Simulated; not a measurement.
# Zr2Al4C5, PBEsol: a self-consistent calculation at fixed positions

Program: an electronic-structure code (development build), plane waves with its own PAW datasets. The cell is strained, with displaced atoms. It was generated, and needn't be a real material.

## Input

Lengths are in Å, energies in eV and positions fractional. Keys for the starting density, mixing and convergence are left out.

```yaml
crystal:
  lattice:
    - [3.298742, 0.03315, -0.022089]
    - [-1.620662, 2.914381, -0.042458]
    - [-1.730567, 0.706552, 14.016782]
  atoms:
    - { symbol: Zr, position: [0.726, 0.405405, 0.887254] }
    - { symbol: Al, position: [0.125187, 0.777071, 0.546913] }
    - { symbol: Al, position: [0.239355, 0.685634, 0.043513] }
    - { symbol: C, position: [0.927868, 0.949772, 0.994396] }
    - { symbol: C, position: [0.265404, 0.758436, 0.78781] }
    - { symbol: Al, position: [0.178916, 0.943901, 0.209341] }
    - { symbol: Zr, position: [0.846968, 0.13874, 0.689605] }
    - { symbol: C, position: [0.550093, 0.497297, 0.588758] }
    - { symbol: C, position: [0.453178, 0.626438, 0.183015] }
    - { symbol: Al, position: [0.357473, 0.462334, 0.329559] }
    - { symbol: C, position: [0.246967, 0.847126, 0.381832] }
kpoints:
  mp_grid: { grid: [6, 6, 2], shift: [0.5, 0.5, 0.5] }
magnetization:
  spin_polarized: false
scf:
  occupations: { method: fermi_dirac }
  lower_state_search: "off"
hamiltonian:
  pseudopotentials: { kind: paw }
  xc: pbesol
basis:
  ecutwfc: 420
```

## Result

- Free energy: -11587.1782 eV per cell, -1053.3798 eV per atom (its zero depends on the PAW datasets)
- Energy extrapolated to zero smearing: -11587.1476 eV per cell
- Valence electrons: 56
- k-points at the start of the run: 36
- Spin: not polarised

Electrons near each atom are the smooth valence density's integral over a sphere (radii in Å: Zr 1.40, Al 1.40, C 1.06). The spheres may overlap, only waves up to 11 Å⁻¹ are summed, and the values aren't ionic charges.

| Atom | Electrons |
|---|---|
| Zr 1 | 10.33 |
| Al 2 | 2.82 |
| Al 3 | 3.18 |
| C 4 | 4.00 |
| C 5 | 3.78 |
| Al 6 | 3.18 |
| Zr 7 | 10.37 |
| C 8 | 4.00 |
| C 9 | 4.07 |
| Al 10 | 3.19 |
| C 11 | 3.78 |

Long-wave Fourier components of the smooth valence density, as its integral over the cell times exp(-iG·r), in electrons:

| h k l | d, Å | Re | Im |
|---|---|---|---|
| 0 0 1 | 14.016 | 4.09 | 12.9 |
| 0 0 2 | 7.008 | -5.45 | 1.08 |
| 0 0 3 | 4.672 | 4.16 | 4.47 |
| 0 0 4 | 3.504 | -5.94 | 6.82 |
| 0 1 0 | 2.929 | -1.55 | 0.15 |
| 0 1 1 | 2.887 | 4.58 | -0.14 |
| 1 0 0 | 2.886 | 0.02 | 5.17 |
| 1 0 -1 | 2.882 | 10.4 | 0.41 |
| 0 1 -1 | 2.848 | -8.77 | 0.00 |
| 1 -1 -1 | 2.842 | 0.58 | 1.04 |
| 1 -1 0 | 2.827 | -2.64 | 0.42 |
| 0 0 5 | 2.803 | 0.54 | 0.75 |
| 1 0 1 | 2.773 | -7.48 | 6.79 |
| 1 0 -2 | 2.765 | -0.29 | 0.78 |

This state isn't known to be the ground state.
